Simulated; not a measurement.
# Cs2TiClF6, PBE: a self-consistent calculation at fixed positions

Program: an electronic-structure code (development build), plane waves with its own PAW datasets. The cell is disordered. It was generated, and needn't be a real material.

## Input

Lengths are in Å, energies in eV and positions fractional. Keys for the starting density, mixing and convergence are left out.

```yaml
crystal:
  lattice:
    - [5.782795, -0.529666, 0.440758]
    - [-0.753738, 6.666451, 0.279978]
    - [0.347469, 0.680044, 4.946715]
  atoms:
    - { symbol: Cs, position: [0.575264, 0.814267, 0.583369], spin: 0.0 }
    - { symbol: Cs, position: [0.010542, 0.654196, 0.081306], spin: 0.0 }
    - { symbol: Ti, position: [0.05107, 0.180429, 0.744645], spin: 1.0 }
    - { symbol: Cl, position: [0.672175, 0.267555, 0.382371], spin: 0.0 }
    - { symbol: F, position: [0.471076, 0.603859, 0.150321], spin: 0.0 }
    - { symbol: F, position: [0.446341, 0.385868, 0.579929], spin: 0.0 }
    - { symbol: F, position: [0.965517, 0.123081, 0.271104], spin: 0.0 }
    - { symbol: F, position: [0.527951, 0.37849, 0.961803], spin: 0.0 }
    - { symbol: F, position: [0.340916, 0.13432, 0.013479], spin: 0.0 }
    - { symbol: F, position: [0.750331, 0.361825, 0.719947], spin: 0.0 }
kpoints:
  mp_grid: { grid: [3, 3, 4], shift: [0.0, 0.0, 0.0] }
magnetization:
  spin_polarized: true
scf:
  occupations: { method: fermi_dirac }
hamiltonian:
  pseudopotentials: { kind: paw }
  xc: pbe
basis:
  ecutwfc: 420
```

## Result

- Free energy: -19761.7898 eV per cell, -1976.1790 eV per atom (its zero depends on the PAW datasets)
- Energy extrapolated to zero smearing: -19761.7121 eV per cell
- Valence electrons: 79
- k-points at the start of the run: 19
- Spin: collinear
- Total spin moment of the cell: about 1.0 μB

Electrons near each atom are the smooth valence density's integral over a sphere (radii in Å: Cs 1.40, Ti 1.40, Cl 1.28, F 0.96). The spheres may overlap, only waves up to 11 Å⁻¹ are summed, and the values aren't ionic charges. The spin moments are the program's own, from other spheres that don't overlap.

| Atom | Electrons | Spin moment, μB |
|---|---|---|
| Cs 1 | 6.73 | 0.01 |
| Cs 2 | 6.72 | 0.02 |
| Ti 3 | 10.37 | 1.45 |
| Cl 4 | 6.29 | 0.09 |
| F 5 | 6.65 | -0.15 |
| F 6 | 6.66 | 0.08 |
| F 7 | 6.63 | 0.06 |
| F 8 | 6.57 | -0.70 |
| F 9 | 6.61 | -0.25 |
| F 10 | 6.69 | -0.28 |

Long-wave Fourier components of the smooth valence density, as its integral over the cell times exp(-iG·r), in electrons:

| h k l | d, Å | Re | Im |
|---|---|---|---|
| 0 1 0 | 6.448 | -7.73 | -23.1 |
| 1 0 0 | 5.624 | -9.01 | 4.51 |
| 0 0 1 | 4.862 | 4.63 | 4.40 |
| 1 -1 0 | 4.811 | 13.5 | -2.46 |
| 0 1 1 | 4.319 | 7.65 | 0.67 |
| 1 0 1 | 4.034 | -0.36 | -9.12 |
| 1 1 0 | 3.831 | 16.6 | -8.23 |
| 0 1 -1 | 3.555 | -12.0 | 3.61 |
| 1 1 1 | 3.426 | 2.99 | -2.76 |
| 1 -1 -1 | 3.425 | -0.07 | -11.7 |
| 1 -1 1 | 3.414 | 5.87 | -8.60 |
| 1 0 -1 | 3.402 | 0.45 | -9.19 |
| 0 2 0 | 3.224 | -10.9 | -5.94 |
| 1 -2 0 | 3.117 | 8.82 | 14.9 |

This state isn't known to be the ground state.
